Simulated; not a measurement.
# Te2Mn4Cl4O6, r2SCAN: a self-consistent calculation at fixed positions

Program: an electronic-structure code (development build), plane waves with its own PAW datasets. The cell is a known structure type with other elements put in, at an estimated volume. It was generated, and needn't be a real material.

## Input

Lengths are in Å, energies in eV and positions fractional. Keys for the starting density, mixing and convergence are left out.

```yaml
crystal:
  lattice:
    - [6.17499278, 0.0, 0.0]
    - [0.80396811, 6.24138208, 0.0]
    - [2.80593262, 2.53356024, 6.69429187]
  atoms:
    - { symbol: Te, position: [0.22714, 0.23982, 0.75794] }
    - { symbol: Te, position: [0.77286, 0.76018, 0.24206] }
    - { symbol: Mn, position: [0.71739, 0.55894, 0.73304] }
    - { symbol: Mn, position: [0.28261, 0.44106, 0.26696] }
    - { symbol: Mn, position: [0.27495, 0.82169, 0.53835] }
    - { symbol: Mn, position: [0.72505, 0.17831, 0.46165] }
    - { symbol: Cl, position: [0.14839, 0.07679, 0.24609] }
    - { symbol: Cl, position: [0.85161, 0.92321, 0.75391] }
    - { symbol: Cl, position: [0.69513, 0.30414, 0.08531] }
    - { symbol: Cl, position: [0.30487, 0.69586, 0.91469] }
    - { symbol: O, position: [0.5112, 0.3359, 0.7027] }
    - { symbol: O, position: [0.4888, 0.6641, 0.2973] }
    - { symbol: O, position: [0.3342, 0.1641, 0.5339] }
    - { symbol: O, position: [0.6658, 0.8359, 0.4661] }
    - { symbol: O, position: [0.0931, 0.5028, 0.6465] }
    - { symbol: O, position: [0.9069, 0.4972, 0.3535] }
kpoints:
  mp_grid: { grid: [3, 3, 3], shift: [0.0, 0.5, 0.5] }
magnetization:
  spin_polarized: false
scf:
  occupations: { method: fermi_dirac }
  lower_state_search: "off"
hamiltonian:
  pseudopotentials: { kind: paw }
  xc: r2scan
basis:
  ecutwfc: 500
```

## Result

- Free energy: -37343.0423 eV per cell, -2333.9401 eV per atom (its zero depends on the PAW datasets)
- Energy extrapolated to zero smearing: -37342.7546 eV per cell
- Valence electrons: 156
- k-points at the start of the run: 14
- Spin: not polarised

Electrons near each atom are the smooth valence density's integral over a sphere (radii in Å: Te 1.40, Mn 1.40, Cl 1.28, O 0.95). The spheres may overlap, only waves up to 11 Å⁻¹ are summed, and the values aren't ionic charges.

| Atom | Electrons |
|---|---|
| Te 1 | 15.26 |
| Te 2 | 15.26 |
| Mn 3 | 14.03 |
| Mn 4 | 14.03 |
| Mn 5 | 14.00 |
| Mn 6 | 14.00 |
| Cl 7 | 6.22 |
| Cl 8 | 6.22 |
| Cl 9 | 6.23 |
| Cl 10 | 6.23 |
| O 11 | 5.83 |
| O 12 | 5.83 |
| O 13 | 5.81 |
| O 14 | 5.81 |
| O 15 | 5.81 |
| O 16 | 5.81 |

Long-wave Fourier components of the smooth valence density, as its integral over the cell times exp(-iG·r), in electrons:

| h k l | d, Å | Re | Im |
|---|---|---|---|
| 0 0 1 | 6.694 | -38.5 | 0.00 |
| 0 1 0 | 5.837 | -16.2 | 0.00 |
| 1 0 0 | 5.749 | -10.2 | 0.00 |
| 0 1 1 | 5.460 | 2.51 | 0.00 |
| 1 0 1 | 5.372 | 13.4 | 0.00 |
| 1 1 1 | 4.639 | 11.8 | 0.00 |
| 1 -1 0 | 4.116 | 15.0 | 0.00 |
| 1 1 0 | 4.076 | -8.23 | 0.00 |
| 0 1 -1 | 3.786 | -16.9 | 0.00 |
| 1 0 -1 | 3.766 | -2.42 | 0.00 |
| 1 1 2 | 3.595 | 31.2 | 0.00 |
| 1 -1 -1 | 3.511 | -3.93 | 0.00 |
| 1 -1 1 | 3.502 | 32.5 | 0.00 |
| 0 1 2 | 3.484 | 28.3 | 0.00 |

This state isn't known to be the ground state.
